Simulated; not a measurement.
# I3BrF4O8, r2SCAN: a self-consistent calculation at fixed positions

Program: an electronic-structure code (development build), plane waves with its own PAW datasets. The cell is a crystal's, with a point defect. It was generated, and needn't be a real material.

## Input

Lengths are in Å, energies in eV and positions fractional. Keys for the starting density, mixing and convergence are left out.

```yaml
crystal:
  lattice:
    - [5.439316, -0.014451, 0.010478]
    - [-0.015049, 5.635953, 0.112011]
    - [0.014806, 0.151996, 7.717769]
  atoms:
    - { symbol: I, position: [0.183883, 0.590489, 0.152489] }
    - { symbol: Br, position: [0.31338, 0.396274, 0.63105] }
    - { symbol: I, position: [0.709303, 0.899001, 0.847464] }
    - { symbol: I, position: [0.778568, 0.115711, 0.327483] }
    - { symbol: F, position: [0.361143, 0.301848, 0.085167] }
    - { symbol: F, position: [0.125556, 0.708358, 0.579527] }
    - { symbol: F, position: [0.876261, 0.177664, 0.909519] }
    - { symbol: F, position: [0.63216, 0.83435, 0.417123] }
    - { symbol: O, position: [0.901234, 0.435982, 0.247033] }
    - { symbol: O, position: [0.573381, 0.498961, 0.775698] }
    - { symbol: O, position: [0.405293, 0.060532, 0.75768] }
    - { symbol: O, position: [0.07589, 0.917696, 0.238045] }
    - { symbol: O, position: [0.111735, 0.642707, 0.953049] }
    - { symbol: O, position: [0.4024, 0.307592, 0.450741] }
    - { symbol: O, position: [0.604686, 0.819105, 0.057904] }
    - { symbol: O, position: [0.902478, 0.174702, 0.563195] }
kpoints:
  mp_grid: { grid: [4, 3, 3], shift: [0.5, 0.0, 0.5] }
magnetization:
  spin_polarized: false
scf:
  occupations: { method: fermi_dirac }
  lower_state_search: "off"
hamiltonian:
  pseudopotentials: { kind: paw }
  xc: r2scan
total_charge: -2
basis:
  ecutwfc: 500
```

## Result

- Free energy: -33122.9398 eV per cell, -2070.1837 eV per atom (its zero depends on the PAW datasets)
- Energy extrapolated to zero smearing: -33122.8633 eV per cell
- Valence electrons: 136
- k-points at the start of the run: 18
- Spin: not polarised

Electrons near each atom are the smooth valence density's integral over a sphere (radii in Å: I 1.40, Br 1.40, F 0.96, O 0.95). The spheres may overlap, only waves up to 11 Å⁻¹ are summed, and the values aren't ionic charges.

| Atom | Electrons |
|---|---|
| I 1 | 16.42 |
| Br 2 | 7.33 |
| I 3 | 15.72 |
| I 4 | 15.47 |
| F 5 | 6.76 |
| F 6 | 6.69 |
| F 7 | 6.78 |
| F 8 | 6.80 |
| O 9 | 5.83 |
| O 10 | 5.56 |
| O 11 | 5.60 |
| O 12 | 5.67 |
| O 13 | 6.01 |
| O 14 | 5.87 |
| O 15 | 5.81 |
| O 16 | 5.58 |

Long-wave Fourier components of the smooth valence density, as its integral over the cell times exp(-iG·r), in electrons:

| h k l | d, Å | Re | Im |
|---|---|---|---|
| 0 0 1 | 7.713 | 7.81 | -8.89 |
| 0 1 0 | 5.633 | 7.11 | 1.14 |
| 1 0 0 | 5.439 | 3.01 | 9.16 |
| 0 1 1 | 4.637 | -8.09 | 17.8 |
| 0 1 -1 | 4.465 | -1.97 | 5.46 |
| 1 0 1 | 4.454 | -4.00 | -17.0 |
| 1 0 -1 | 4.437 | 5.18 | 10.3 |
| 1 -1 0 | 3.923 | -9.05 | 29.8 |
| 1 1 0 | 3.902 | 1.70 | 34.9 |
| 0 0 2 | 3.857 | -7.33 | 6.08 |
| 1 -1 -1 | 3.532 | -6.16 | -6.06 |
| 1 1 1 | 3.525 | -2.23 | -3.21 |
| 1 -1 1 | 3.463 | 2.31 | 16.3 |
| 1 1 -1 | 3.440 | -15.7 | 10.9 |

This state isn't known to be the ground state.
